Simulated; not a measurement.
# Cs2La2Zn2Te6, BLYP: a self-consistent calculation at fixed positions

Program: an electronic-structure code (development build), plane waves with its own PAW datasets. The cell matches entry 4312028 of the Crystallography Open Database, at 1.026 times its volume per atom.

## Input

Lengths are in Å, energies in eV and positions fractional. Keys for the starting density, mixing and convergence are left out.

```yaml
crystal:
  lattice:
    - [2.28741695, 8.38055637, 0.0]
    - [2.28741695, -8.38055637, 0.0]
    - [0.0, 0.0, -12.18779156]
  atoms:
    - { symbol: Cs, position: [0.74199, 0.25801, 0.75] }
    - { symbol: Cs, position: [0.25801, 0.74199, 0.25] }
    - { symbol: La, position: [0.0, 0.0, 0.0] }
    - { symbol: La, position: [0.0, 0.0, 0.5] }
    - { symbol: Zn, position: [0.45906, 0.54094, 0.75] }
    - { symbol: Zn, position: [0.54094, 0.45906, 0.25] }
    - { symbol: Te, position: [0.37257, 0.62743, 0.93407] }
    - { symbol: Te, position: [0.62743, 0.37257, 0.43407] }
    - { symbol: Te, position: [0.62743, 0.37257, 0.06593] }
    - { symbol: Te, position: [0.37257, 0.62743, 0.56593] }
    - { symbol: Te, position: [0.05849, 0.94151, 0.75] }
    - { symbol: Te, position: [0.94151, 0.05849, 0.25] }
kpoints:
  mp_grid: { grid: [4, 4, 2], shift: [0.5, 0.5, 0.0] }
magnetization:
  spin_polarized: false
scf:
  occupations: { method: fermi_dirac }
  lower_state_search: "off"
hamiltonian:
  pseudopotentials: { kind: paw }
  xc: blyp
basis:
  ecutwfc: 420
```

## Result

- Free energy: -72571.6633 eV per cell, -6047.6386 eV per atom (its zero depends on the PAW datasets)
- Energy extrapolated to zero smearing: -72571.6632 eV per cell
- Valence electrons: 160
- k-points at the start of the run: 12
- Spin: not polarised

Electrons near each atom are the smooth valence density's integral over a sphere (radii in Å: Cs 1.40, La 1.40, Zn 1.40, Te 1.40). The spheres may overlap, only waves up to 11 Å⁻¹ are summed, and the values aren't ionic charges.

| Atom | Electrons |
|---|---|
| Cs 1 | 6.70 |
| Cs 2 | 6.70 |
| La 3 | 8.16 |
| La 4 | 8.16 |
| Zn 5 | 11.15 |
| Zn 6 | 11.15 |
| Te 7 | 14.23 |
| Te 8 | 14.23 |
| Te 9 | 14.23 |
| Te 10 | 14.23 |
| Te 11 | 14.23 |
| Te 12 | 14.23 |

Long-wave Fourier components of the smooth valence density, as its integral over the cell times exp(-iG·r), in electrons:

| h k l | d, Å | Re | Im |
|---|---|---|---|
| 1 -1 0 | 8.381 | 43.4 | 0.00 |
| 1 -1 1 | 6.905 | -13.4 | 0.00 |
| 1 -1 -1 | 6.905 | 13.4 | 0.00 |
| 0 0 2 | 6.094 | -8.44 | 0.00 |
| 1 -1 2 | 4.929 | -12.5 | 0.00 |
| 1 -1 -2 | 4.929 | -12.5 | 0.00 |
| 0 1 0 | 4.413 | -18.1 | 0.00 |
| 1 0 0 | 4.413 | -18.1 | 0.00 |
| 2 -2 0 | 4.190 | -13.5 | 0.00 |
| 0 1 1 | 4.150 | -17.6 | 0.00 |
| 0 1 -1 | 4.150 | 17.6 | 0.00 |
| 1 0 1 | 4.150 | 17.6 | 0.00 |
| 1 0 -1 | 4.150 | -17.6 | 0.00 |
| 2 -2 1 | 3.963 | 6.02 | 0.00 |

This state isn't known to be the ground state.
